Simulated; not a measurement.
# As5Zr, r2SCAN: a self-consistent calculation at fixed positions

Program: an electronic-structure code (development build), plane waves with its own PAW datasets. The system is an isolated atom, molecule or cluster in a periodic box.

## Input

Lengths are in Å, energies in eV and positions fractional. Keys for the starting density, mixing and convergence are left out.

```yaml
crystal:
  lattice:
    - [12.224692, 0.0, 0.0]
    - [0.0, 11.226308, 0.0]
    - [0.0, 0.0, 12.102297]
  atoms:
    - { symbol: As, position: [0.493317177, 0.405545408, 0.321826128] }
    - { symbol: As, position: [0.318603971, 0.346938237, 0.550061659] }
    - { symbol: Zr, position: [0.515265384, 0.44746021, 0.534779636] }
    - { symbol: As, position: [0.681396029, 0.485084954, 0.6713902] }
    - { symbol: As, position: [0.585703422, 0.653061763, 0.45530116] }
    - { symbol: As, position: [0.41836353, 0.593878868, 0.678173872] }
kpoints:
  mp_grid: { grid: [1, 1, 1], shift: [0.0, 0.0, 0.0] }
magnetization:
  spin_polarized: false
scf:
  occupations: { method: gaussian, width: 0.0235 }
  lower_state_search: "off"
hamiltonian:
  pseudopotentials: { kind: paw }
  xc: r2scan
total_charge: 1
basis:
  ecutwfc: 500
```

## Result

- Free energy: -28504.8964 eV per cell, -4750.8161 eV per atom (its zero depends on the PAW datasets)
- Energy extrapolated to zero smearing: -28504.8964 eV per cell
- Valence electrons: 86
- k-points at the start of the run: 1
- Spin: not polarised

Electrons near each atom are the smooth valence density's integral over a sphere (radii in Å: As 1.40, Zr 1.40). The spheres may overlap, only waves up to 11 Å⁻¹ are summed, and the values aren't ionic charges.

| Atom | Electrons |
|---|---|
| As 1 | 13.58 |
| As 2 | 13.56 |
| Zr 3 | 10.06 |
| As 4 | 13.60 |
| As 5 | 13.54 |
| As 6 | 13.53 |

Long-wave Fourier components of the smooth valence density, as its integral over the cell times exp(-iG·r), in electrons:

| h k l | d, Å | Re | Im |
|---|---|---|---|
| 1 0 0 | 12.225 | -62.6 | 0.80 |
| 0 0 1 | 12.102 | -58.0 | 15.6 |
| 0 1 0 | 11.226 | -65.1 | -4.95 |
| 1 0 1 | 8.601 | 41.8 | -2.92 |
| 1 0 -1 | 8.601 | 41.8 | 5.82 |
| 1 1 0 | 8.269 | 36.5 | -4.25 |
| 1 -1 0 | 8.269 | 59.0 | -4.23 |
| 0 1 1 | 8.230 | 36.4 | -10.8 |
| 0 1 -1 | 8.230 | 47.3 | 18.6 |
| 1 1 1 | 6.827 | -7.33 | 10.0 |
| 1 1 -1 | 6.827 | -28.8 | -5.96 |
| 1 -1 1 | 6.827 | -47.7 | 2.21 |
| 1 -1 -1 | 6.827 | -39.3 | -1.59 |
| 2 0 0 | 6.112 | 18.8 | -1.02 |

This state isn't known to be the ground state.
